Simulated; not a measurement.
# Ge2Pt2S8, a composed functional: a self-consistent calculation at fixed positions

Program: an electronic-structure code (development build), plane waves with its own PAW datasets. The cell is a known structure type with other elements put in, at an estimated volume. It was generated, and needn't be a real material.

## Input

Lengths are in Å, energies in eV and positions fractional. Keys for the starting density, mixing and convergence are left out.

```yaml
crystal:
  lattice:
    - [0.0, 5.78051, 0.0]
    - [5.78051, 0.0, 0.0]
    - [2.890255, 2.890255, -6.240026]
  atoms:
    - { symbol: Ge, position: [0.0, 0.0, 0.0] }
    - { symbol: Ge, position: [0.75, 0.25, 0.5] }
    - { symbol: Pt, position: [0.5, 0.5, 0.0] }
    - { symbol: Pt, position: [0.25, 0.75, 0.5] }
    - { symbol: S, position: [0.257, 0.3509, 0.8338] }
    - { symbol: S, position: [0.1009, 0.1592, 0.3338] }
    - { symbol: S, position: [0.9092, 0.8153, 0.8338] }
    - { symbol: S, position: [0.5653, 0.507, 0.3338] }
    - { symbol: S, position: [0.493, 0.8991, 0.6662] }
    - { symbol: S, position: [0.6491, 0.0908, 0.1662] }
    - { symbol: S, position: [0.8408, 0.4347, 0.6662] }
    - { symbol: S, position: [0.1847, 0.743, 0.1662] }
kpoints:
  mp_grid: { grid: [4, 4, 3], shift: [0.0, 0.0, 0.0] }
magnetization:
  spin_polarized: false
scf:
  occupations: { method: fermi_dirac }
  lower_state_search: "off"
hamiltonian:
  pseudopotentials: { kind: paw }
  xc:
    exchange: { pbe: { weight: 1.0, kappa: 0.738, mu: 0.1828 } }
    correlation: { pbe: { weight: 1.0, beta: 0.0334 } }
basis:
  ecutwfc: 420
```

## Result

- Free energy: -40745.2773 eV per cell, -3395.4398 eV per atom (its zero depends on the PAW datasets)
- Energy extrapolated to zero smearing: -40745.1614 eV per cell
- Valence electrons: 112
- k-points at the start of the run: 26
- Spin: not polarised

Electrons near each atom are the smooth valence density's integral over a sphere (radii in Å: Ge 1.40, Pt 1.40, S 1.32). The spheres may overlap, only waves up to 11 Å⁻¹ are summed, and the values aren't ionic charges.

| Atom | Electrons |
|---|---|
| Ge 1 | 13.90 |
| Ge 2 | 13.90 |
| Pt 3 | 16.82 |
| Pt 4 | 16.82 |
| S 5 | 5.40 |
| S 6 | 5.40 |
| S 7 | 5.40 |
| S 8 | 5.40 |
| S 9 | 5.40 |
| S 10 | 5.40 |
| S 11 | 5.40 |
| S 12 | 5.40 |

Long-wave Fourier components of the smooth valence density, as its integral over the cell times exp(-iG·r), in electrons:

| h k l | d, Å | Re | Im |
|---|---|---|---|
| 0 1 0 | 5.245 | -2.79 | 2.79 |
| 0 1 1 | 5.245 | -2.79 | -2.79 |
| 1 0 0 | 5.245 | -2.79 | -2.79 |
| 1 0 1 | 5.245 | -2.79 | 2.79 |
| 1 1 0 | 3.419 | 43.7 | 0.00 |
| 1 1 2 | 3.419 | 43.7 | 0.00 |
| 1 -1 1 | 3.419 | 43.7 | 0.00 |
| 1 -1 -1 | 3.419 | 43.7 | 0.00 |
| 0 1 2 | 3.377 | 1.86 | -1.86 |
| 0 1 -1 | 3.377 | 1.86 | 1.86 |
| 1 0 2 | 3.377 | 1.86 | 1.86 |
| 1 0 -1 | 3.377 | 1.86 | -1.86 |
| 0 0 2 | 3.120 | 31.2 | 0.00 |
| 0 2 1 | 2.890 | 24.7 | 0.00 |

This state isn't known to be the ground state.
